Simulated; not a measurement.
# GdI2, PBE: a self-consistent calculation at fixed positions

Program: an electronic-structure code (development build), plane waves with its own PAW datasets. The cell is a known structure type with other elements put in, at an estimated volume. It was generated, and needn't be a real material.

## Input

Lengths are in Å, energies in eV and positions fractional. Keys for the starting density, mixing and convergence are left out.

```yaml
crystal:
  lattice:
    - [2.162862, 3.746181, 0.0]
    - [-2.162862, 3.746181, 0.0]
    - [0.0, 0.0, 7.111782]
  atoms:
    - { symbol: Gd, position: [0.0, 0.0, 0.0] }
    - { symbol: I, position: [0.33333, 0.33334, 0.25] }
    - { symbol: I, position: [0.66667, 0.66666, 0.75] }
kpoints:
  mp_grid: { grid: [5, 5, 3], shift: [0.0, 0.0, 0.0] }
magnetization:
  spin_polarized: false
scf:
  occupations: { method: fermi_dirac }
  lower_state_search: "off"
hamiltonian:
  pseudopotentials: { kind: paw }
  xc: pbe
basis:
  ecutwfc: 420
```

## Result

- Free energy: -24355.4531 eV per cell, -8118.4844 eV per atom (its zero depends on the PAW datasets)
- Energy extrapolated to zero smearing: -24355.0009 eV per cell
- Valence electrons: 52
- k-points at the start of the run: 12
- Spin: not polarised

Electrons near each atom are the smooth valence density's integral over a sphere (radii in Å: Gd 1.40, I 1.40). The spheres may overlap, only waves up to 11 Å⁻¹ are summed, and the values aren't ionic charges.

| Atom | Electrons |
|---|---|
| Gd 1 | 15.92 |
| I 2 | 15.18 |
| I 3 | 15.18 |

Long-wave Fourier components of the smooth valence density, as the integral over the cell of the density times exp(-iG·r), in electrons:

| h k l | d, Å | Re | Im |
|---|---|---|---|
| 0 0 1 | 7.112 | 15.9 | 0.00 |
| 0 1 0 | 3.746 | 0.45 | 0.00 |
| 1 0 0 | 3.746 | 0.45 | 0.00 |
| 1 1 0 | 3.746 | 0.45 | 0.00 |
| 0 0 2 | 3.556 | -11.0 | 0.00 |
| 0 1 1 | 3.314 | -7.59 | 0.00 |
| 0 1 -1 | 3.314 | 30.5 | 0.00 |
| 1 0 1 | 3.314 | -7.59 | 0.00 |
| 1 0 -1 | 3.314 | 30.5 | 0.00 |
| 1 1 1 | 3.314 | 30.5 | 0.00 |
| 1 1 -1 | 3.314 | -7.59 | 0.00 |
| 0 1 2 | 2.579 | 17.9 | 0.00 |
| 0 1 -2 | 2.579 | 18.1 | 0.00 |
| 1 0 2 | 2.579 | 17.9 | 0.00 |

This state isn't known to be the ground state. Spin polarisation was switched off, and a magnetic state may lie much lower.
